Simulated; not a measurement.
# HgSb2Na4, a composed functional: a self-consistent calculation at fixed positions

Program: an electronic-structure code (development build), plane waves with its own PAW datasets. The cell is a known structure type with other elements put in, then strained and with its atoms displaced. It was generated, and needn't be a real material.

## Input

Lengths are in Å, energies in eV and positions fractional. Keys for the starting density, mixing and convergence are left out.

```yaml
crystal:
  lattice:
    - [2.551295, 4.45482, 0.003886]
    - [-2.556081, 4.457583, -0.067525]
    - [-2.440089, 1.427921, 8.192171]
  atoms:
    - { symbol: Hg, position: [0.004519, 0.992687, 0.998499] }
    - { symbol: Sb, position: [0.093468, 0.827653, 0.262166] }
    - { symbol: Sb, position: [0.899686, 0.18679, 0.728504] }
    - { symbol: Na, position: [0.380067, 0.234027, 0.166068] }
    - { symbol: Na, position: [0.615772, 0.785096, 0.843939] }
    - { symbol: Na, position: [0.215123, 0.597008, 0.627859] }
    - { symbol: Na, position: [0.785036, 0.418115, 0.383711] }
kpoints:
  mp_grid: { grid: [3, 3, 1], shift: [0, 0, 0] }
magnetization:
  spin_polarized: false
scf:
  occupations: { method: fermi_dirac }
hamiltonian:
  pseudopotentials: { kind: paw }
  xc:
    exchange: pbe
    correlation: pbe
    exx: [{ coeff: 0.366, omega: 0.598 }, { coeff: 0.033 }]
basis:
  ecutwfc: 420
```

## Result

The hybrid ran on the mesh above. Its free energy and density were then corrected to a 4×4×3 mesh, by adding the change that a PBE run showed between the two meshes.

- Free energy: -32743.6131 eV per cell, -4677.6590 eV per atom (its zero depends on the PAW datasets)
- Valence electrons: 86
- k-points at the start of the run: 5
- Spin: not polarised

Electrons near each atom are the smooth valence density's integral over a sphere (radii in Å: Hg 1.40, Sb 1.40, Na 1.40). The spheres may overlap, only waves up to 11 Å⁻¹ are summed, and the values aren't ionic charges.

| Atom | Electrons |
|---|---|
| Hg 1 | 19.37 |
| Sb 2 | 13.69 |
| Sb 3 | 13.61 |
| Na 4 | 8.31 |
| Na 5 | 8.30 |
| Na 6 | 8.33 |
| Na 7 | 8.33 |

Long-wave Fourier components of the smooth valence density, as its integral over the cell times exp(-iG·r), in electrons:

| h k l | d, Å | Re | Im |
|---|---|---|---|
| 0 0 1 | 8.236 | 12.4 | 0.26 |
| 1 1 0 | 4.396 | 29.2 | 0.11 |
| 1 0 0 | 4.372 | 26.9 | -0.18 |
| 0 1 1 | 4.339 | 27.6 | 1.30 |
| 0 1 0 | 4.213 | 14.9 | 0.72 |
| 1 1 1 | 4.173 | 12.8 | 1.46 |
| 1 0 -1 | 4.146 | 16.5 | -0.99 |
| 0 0 2 | 4.118 | -12.6 | -0.65 |
| 1 1 -1 | 3.638 | -5.33 | 0.90 |
| 1 0 1 | 3.629 | -5.55 | -0.98 |
| 0 1 2 | 3.549 | -4.68 | 1.55 |
| 0 1 -1 | 3.352 | 21.6 | 1.36 |
| 1 1 2 | 3.286 | 20.5 | -3.09 |
| 1 0 -2 | 3.270 | 22.0 | 1.97 |

This state isn't known to be the ground state.
